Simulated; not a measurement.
# CoNiFeC6N6, r2SCAN: a self-consistent calculation at fixed positions

Program: an electronic-structure code (development build), plane waves with its own PAW datasets. The cell is a crystal's, with a point defect. It was generated, and needn't be a real material.

## Input

Lengths are in Å, energies in eV and positions fractional. Keys for the starting density, mixing and convergence are left out.

```yaml
crystal:
  lattice:
    - [0.011531, 5.093425, 5.127832]
    - [4.882238, 0.054911, 5.084451]
    - [5.008741, 5.176547, -0.071591]
  atoms:
    - { symbol: Co, position: [0.49464, 0.501039, 0.504992] }
    - { symbol: Ni, position: [0.254102, 0.251402, 0.24342] }
    - { symbol: Fe, position: [0.00481, 0.004092, 0.99627] }
    - { symbol: C, position: [0.81396, 0.186755, 0.191584] }
    - { symbol: C, position: [0.815331, 0.18666, 0.811252] }
    - { symbol: C, position: [0.189374, 0.809915, 0.810384] }
    - { symbol: C, position: [0.187402, 0.806269, 0.189602] }
    - { symbol: C, position: [0.809309, 0.814329, 0.18891] }
    - { symbol: C, position: [0.190274, 0.187211, 0.81139] }
    - { symbol: "N", position: [0.687133, 0.311321, 0.311636] }
    - { symbol: "N", position: [0.690027, 0.316302, 0.686498] }
    - { symbol: "N", position: [0.310477, 0.691084, 0.690116] }
    - { symbol: "N", position: [0.309617, 0.693346, 0.306906] }
    - { symbol: "N", position: [0.687433, 0.689228, 0.312335] }
    - { symbol: "N", position: [0.313815, 0.307283, 0.690946] }
kpoints:
  mp_grid: { grid: [3, 3, 3], shift: [0.5, 0.5, 0.5] }
magnetization:
  spin_polarized: false
scf:
  occupations: { method: gaussian, width: 0.0772 }
  lower_state_search: "off"
hamiltonian:
  pseudopotentials: { kind: paw }
  xc: r2scan
total_charge: -1
basis:
  ecutwfc: 500
```

## Result

- Free energy: -19268.0993 eV per cell, -1284.5400 eV per atom (its zero depends on the PAW datasets)
- Energy extrapolated to zero smearing: -19268.0675 eV per cell
- Valence electrons: 106
- k-points at the start of the run: 14
- Spin: not polarised

Electrons near each atom are the smooth valence density's integral over a sphere (radii in Å: Co 1.39, Ni 1.38, Fe 1.40, C 1.06, N 1.02). The spheres may overlap, only waves up to 11 Å⁻¹ are summed, and the values aren't ionic charges.

| Atom | Electrons |
|---|---|
| Co 1 | 17.84 |
| Ni 2 | 16.85 |
| Fe 3 | 17.43 |
| C 4 | 4.49 |
| C 5 | 4.21 |
| C 6 | 4.59 |
| C 7 | 4.40 |
| C 8 | 4.20 |
| C 9 | 4.30 |
| N 10 | 5.31 |
| N 11 | 5.14 |
| N 12 | 5.40 |
| N 13 | 5.24 |
| N 14 | 5.14 |
| N 15 | 5.20 |

Long-wave Fourier components of the smooth valence density, as its integral over the cell times exp(-iG·r), in electrons:

| h k l | d, Å | Re | Im |
|---|---|---|---|
| 0 0 1 | 5.953 | -2.68 | -15.7 |
| 1 1 1 | 5.842 | -3.21 | 16.1 |
| 1 0 0 | 5.823 | -3.80 | -17.4 |
| 0 1 0 | 5.755 | -3.34 | -16.5 |
| 1 1 0 | 5.141 | 32.6 | -0.04 |
| 1 0 1 | 5.106 | 32.5 | -0.62 |
| 0 1 1 | 4.937 | 32.1 | -1.04 |
| 0 1 -1 | 3.632 | 35.1 | -0.87 |
| 2 1 1 | 3.614 | 35.2 | -0.66 |
| 1 0 -1 | 3.602 | 35.0 | -1.07 |
| 1 1 2 | 3.599 | 34.8 | -0.01 |
| 1 2 1 | 3.521 | 34.6 | -0.97 |
| 1 -1 0 | 3.502 | 34.7 | 0.08 |
| 1 1 -1 | 3.119 | -1.78 | -15.3 |

This state isn't known to be the ground state.
